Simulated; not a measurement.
# CaMg2Sb2, PBE: a self-consistent calculation at fixed positions

Program: an electronic-structure code (development build), plane waves with its own PAW datasets. The cell is strained, with displaced atoms. It was generated, and needn't be a real material.

## Input

Lengths are in Å, energies in eV and positions fractional. Keys for the starting density, mixing and convergence are left out.

```yaml
crystal:
  lattice:
    - [4.857558, -0.204038, -0.117225]
    - [-2.605481, 4.267685, 0.047008]
    - [-0.190679, -0.021795, 7.64126]
  atoms:
    - { symbol: Ca, position: [0.087657, 0.034009, 0.981971] }
    - { symbol: Mg, position: [0.392592, 0.740579, 0.633206] }
    - { symbol: Mg, position: [0.670331, 0.285161, 0.368649] }
    - { symbol: Sb, position: [0.362678, 0.710114, 0.2266] }
    - { symbol: Sb, position: [0.664428, 0.374475, 0.780502] }
kpoints:
  mp_grid: { grid: [5, 4, 3], shift: [0.0, 0.5, 0.5] }
magnetization:
  spin_polarized: false
scf:
  occupations: { method: fermi_dirac }
  lower_state_search: "off"
hamiltonian:
  pseudopotentials: { kind: paw }
  xc: pbe
basis:
  ecutwfc: 420
```

## Result

- Free energy: -18636.1120 eV per cell, -3727.2224 eV per atom (its zero depends on the PAW datasets)
- Energy extrapolated to zero smearing: -18636.1117 eV per cell
- Valence electrons: 60
- k-points at the start of the run: 30
- Spin: not polarised

Electrons near each atom are the smooth valence density's integral over a sphere (radii in Å: Ca 1.40, Mg 1.40, Sb 1.40). The spheres may overlap, only waves up to 11 Å⁻¹ are summed, and the values aren't ionic charges.

| Atom | Electrons |
|---|---|
| Ca 1 | 8.43 |
| Mg 2 | 8.77 |
| Mg 3 | 8.83 |
| Sb 4 | 13.20 |
| Sb 5 | 13.23 |

Long-wave Fourier components of the smooth valence density, as the integral over the cell of the density times exp(-iG·r), in electrons:

| h k l | d, Å | Re | Im |
|---|---|---|---|
| 0 0 1 | 7.634 | 0.93 | 0.93 |
| 1 -1 0 | 4.345 | -13.5 | -2.89 |
| 0 1 0 | 4.154 | -6.03 | 1.63 |
| 1 0 0 | 4.037 | -16.9 | -0.53 |
| 1 -1 -1 | 3.843 | 1.14 | -8.87 |
| 0 0 2 | 3.817 | -15.1 | 2.43 |
| 1 -1 1 | 3.713 | 21.9 | 1.44 |
| 0 1 -1 | 3.663 | -0.30 | 1.70 |
| 1 0 -1 | 3.637 | 17.5 | -4.47 |
| 0 1 1 | 3.636 | 12.0 | -4.40 |
| 1 0 1 | 3.503 | 2.44 | -3.79 |
| 1 -1 -2 | 2.926 | -3.16 | -1.57 |
| 1 0 -2 | 2.839 | 28.7 | -6.37 |
| 0 1 -2 | 2.823 | -5.61 | -2.00 |

This state isn't known to be the ground state.
